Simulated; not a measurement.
# F6MoAgCs2, a composed functional: a self-consistent calculation at fixed positions

Program: an electronic-structure code (development build), plane waves with its own PAW datasets. The cell is a known structure type with other elements put in, at an estimated volume. It was generated, and needn't be a real material.

## Input

Lengths are in Å, energies in eV and positions fractional. Keys for the starting density, mixing and convergence are left out.

```yaml
crystal:
  lattice:
    - [0.0, 4.42781486, 4.42781486]
    - [4.42781486, 0.0, 4.42781486]
    - [4.42781486, 4.42781486, 0.0]
  atoms:
    - { symbol: F, position: [0.77, 0.23, 0.23] }
    - { symbol: F, position: [0.23, 0.77, 0.23] }
    - { symbol: F, position: [0.23, 0.77, 0.77] }
    - { symbol: F, position: [0.77, 0.23, 0.77] }
    - { symbol: F, position: [0.23, 0.23, 0.77] }
    - { symbol: F, position: [0.77, 0.77, 0.23] }
    - { symbol: Mo, position: [0.5, 0.5, 0.5] }
    - { symbol: Ag, position: [0.0, 0.0, 0.0] }
    - { symbol: Cs, position: [0.25, 0.25, 0.25] }
    - { symbol: Cs, position: [0.75, 0.75, 0.75] }
kpoints:
  mp_grid: { grid: [4, 4, 4], shift: [0.0, 0.0, 0.0] }
magnetization:
  spin_polarized: false
scf:
  occupations: { method: gaussian, width: 0.182 }
  lower_state_search: "off"
hamiltonian:
  pseudopotentials: { kind: paw }
  xc: { exchange: { rpw86: 0.56, rpbe: 0.44 }, correlation: lyp }
basis:
  ecutwfc: 420
```

## Result

- Free energy: -28884.3576 eV per cell, -2888.4358 eV per atom (its zero depends on the PAW datasets)
- Energy extrapolated to zero smearing: -28884.1917 eV per cell
- Valence electrons: 93
- k-points at the start of the run: 8
- Spin: not polarised

Electrons near each atom are the smooth valence density's integral over a sphere (radii in Å: F 0.96, Mo 1.40, Ag 1.40, Cs 1.40). The spheres may overlap, only waves up to 11 Å⁻¹ are summed, and the values aren't ionic charges.

| Atom | Electrons |
|---|---|
| F 1 | 6.70 |
| F 2 | 6.70 |
| F 3 | 6.70 |
| F 4 | 6.70 |
| F 5 | 6.70 |
| F 6 | 6.70 |
| Mo 7 | 12.01 |
| Ag 8 | 18.59 |
| Cs 9 | 6.70 |
| Cs 10 | 6.70 |

Long-wave Fourier components of the smooth valence density, as its integral over the cell times exp(-iG·r), in electrons:

| h k l | d, Å | Re | Im |
|---|---|---|---|
| 0 0 1 | 5.113 | 10.2 | 0.00 |
| 0 1 0 | 5.113 | 10.2 | 0.00 |
| 1 0 0 | 5.113 | 10.2 | 0.00 |
| 1 1 1 | 5.113 | 10.2 | 0.00 |
| 0 1 1 | 4.428 | 28.2 | 0.00 |
| 1 0 1 | 4.428 | 28.2 | 0.00 |
| 1 1 0 | 4.428 | 28.2 | 0.00 |
| 0 1 -1 | 3.131 | 16.9 | 0.00 |
| 1 0 -1 | 3.131 | 16.9 | 0.00 |
| 1 1 2 | 3.131 | 16.9 | 0.00 |
| 1 2 1 | 3.131 | 16.9 | 0.00 |
| 1 -1 0 | 3.131 | 16.9 | 0.00 |
| 2 1 1 | 3.131 | 16.9 | 0.00 |
| 0 1 2 | 2.670 | 3.55 | 0.00 |

This state isn't known to be the ground state.
